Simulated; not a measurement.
# Ag2Mn2S4, r2SCAN +U: a self-consistent calculation at fixed positions

Program: an electronic-structure code (development build), plane waves with its own PAW datasets. The cell is a known structure type with other elements put in, at an estimated volume. It was generated, and needn't be a real material.

## Input

Lengths are in Å, energies in eV and positions fractional. Keys for the starting density, mixing and convergence are left out.

```yaml
crystal:
  lattice:
    - [0.0, 5.6328131, 0.0]
    - [5.6328131, 0.0, 0.0]
    - [2.81640655, 2.81640655, -5.03908642]
  atoms:
    - { symbol: Ag, position: [0.0, 0.0, 0.0] }
    - { symbol: Ag, position: [0.75, 0.25, 0.5] }
    - { symbol: Mn, position: [0.5, 0.5, 0.0] }
    - { symbol: Mn, position: [0.25, 0.75, 0.5] }
    - { symbol: S, position: [0.375, 0.429, 0.75] }
    - { symbol: S, position: [0.571, 0.125, 0.25] }
    - { symbol: S, position: [0.875, 0.821, 0.75] }
    - { symbol: S, position: [0.179, 0.625, 0.25] }
kpoints:
  mp_grid: { grid: [4, 4, 4], shift: [0.0, 0.0, 0.0] }
magnetization:
  spin_polarized: true
scf:
  occupations: { method: gaussian, width: 0.274 }
hamiltonian:
  pseudopotentials: { kind: paw }
  xc: r2scan
  hubbard: { projectors: atomic, sites: [{ species: Mn, l: d, u_eff: 4.01 }] }
total_charge: 2
basis:
  ecutwfc: 500
```

## Result

- Free energy: -26655.5282 eV per cell, -3331.9410 eV per atom (its zero depends on the PAW datasets)
- Energy extrapolated to zero smearing: -26655.4790 eV per cell
- Valence electrons: 90
- k-points at the start of the run: 13
- Spin: collinear
- Total spin moment of the cell: about 6.0 μB

Electrons near each atom are the smooth valence density's integral over a sphere (radii in Å: Ag 1.40, Mn 1.40, S 1.32). The spheres may overlap, only waves up to 11 Å⁻¹ are summed, and the values aren't ionic charges. The spin moments are the program's own, from other spheres that don't overlap.

| Atom | Electrons | Spin moment, μB |
|---|---|---|
| Ag 1 | 17.86 | -0.23 |
| Ag 2 | 17.86 | -0.23 |
| Mn 3 | 14.65 | 3.70 |
| Mn 4 | 14.65 | 3.70 |
| S 5 | 5.39 | -0.33 |
| S 6 | 5.39 | -0.33 |
| S 7 | 5.39 | -0.33 |
| S 8 | 5.39 | -0.33 |

Long-wave Fourier components of the smooth valence density, as its integral over the cell times exp(-iG·r), in electrons:

| h k l | d, Å | Re | Im |
|---|---|---|---|
| 0 1 0 | 4.917 | 1.30 | -1.30 |
| 0 1 1 | 4.917 | 1.30 | 1.30 |
| 1 0 0 | 4.917 | 1.30 | 1.30 |
| 1 0 1 | 4.917 | 1.30 | -1.30 |
| 1 1 0 | 3.125 | 46.8 | 10.4 |
| 1 1 2 | 3.125 | 46.8 | -10.4 |
| 1 -1 1 | 3.125 | 46.8 | 10.4 |
| 1 -1 -1 | 3.125 | 46.8 | -10.4 |
| 0 1 2 | 2.885 | 3.38 | -3.38 |
| 0 1 -1 | 2.885 | 3.38 | 3.38 |
| 1 0 2 | 2.885 | 3.38 | 3.38 |
| 1 0 -1 | 2.885 | 3.38 | -3.38 |
| 0 2 1 | 2.816 | 35.7 | 0.00 |
| 2 0 1 | 2.816 | 35.7 | 0.00 |

This state isn't known to be the ground state.
